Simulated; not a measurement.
# CH4, PBE: a self-consistent calculation at fixed positions

Program: an electronic-structure code (development build), plane waves with its own PAW datasets. The system is an isolated atom, molecule or cluster in a periodic box.

## Input

Lengths are in Å, energies in eV and positions fractional. Keys for the starting density, mixing and convergence are left out.

```yaml
crystal:
  lattice:
    - [13.379319, 0.0, 0.0]
    - [0.0, 13.15369, 0.0]
    - [0.0, 0.0, 13.261596]
  atoms:
    - { symbol: C, position: [0.511742312, 0.479505874, 0.501298873] }
    - { symbol: H, position: [0.542877689, 0.445556497, 0.441931128] }
    - { symbol: H, position: [0.51426311, 0.554443503, 0.498230506] }
    - { symbol: H, position: [0.438042622, 0.454311671, 0.515947769] }
    - { symbol: H, position: [0.561957378, 0.462629397, 0.558068872] }
kpoints:
  mp_grid: { grid: [1, 1, 1], shift: [0.0, 0.0, 0.0] }
magnetization:
  spin_polarized: false
scf:
  occupations: { method: fixed }
  lower_state_search: "off"
hamiltonian:
  pseudopotentials: { kind: paw }
  xc: pbe
basis:
  ecutwfc: 420
```

## Result

- Free energy: -315.1004 eV per cell, -63.0201 eV per atom (its zero depends on the PAW datasets)
- Valence electrons: 8
- k-points at the start of the run: 1
- Spin: not polarised

Electrons near each atom are the smooth valence density's integral over a sphere (radii in Å: C 1.06, H 0.66). The spheres may overlap, only waves up to 11 Å⁻¹ are summed, and the values aren't ionic charges.

| Atom | Electrons |
|---|---|
| C 1 | 4.93 |
| H 2 | 1.00 |
| H 3 | 1.01 |
| H 4 | 0.91 |
| H 5 | 0.95 |

Long-wave Fourier components of the smooth valence density, as its integral over the cell times exp(-iG·r), in electrons:

| h k l | d, Å | Re | Im |
|---|---|---|---|
| 1 0 0 | 13.379 | -7.62 | 0.63 |
| 0 0 1 | 13.262 | -7.67 | 0.12 |
| 0 1 0 | 13.154 | -7.60 | -1.00 |
| 1 0 1 | 9.419 | 7.31 | -0.67 |
| 1 0 -1 | 9.419 | 7.32 | -0.48 |
| 1 1 0 | 9.380 | 7.32 | 0.34 |
| 1 -1 0 | 9.380 | 7.17 | -1.53 |
| 0 1 1 | 9.339 | 7.29 | 0.83 |
| 0 1 -1 | 9.339 | 7.28 | 1.06 |
| 1 1 1 | 7.658 | -7.01 | -0.24 |
| 1 1 -1 | 7.658 | -7.03 | -0.42 |
| 1 -1 1 | 7.658 | -6.88 | 1.54 |
| 1 -1 -1 | 7.658 | -6.90 | 1.33 |
| 2 0 0 | 6.690 | 6.60 | -1.15 |

This state isn't known to be the ground state.
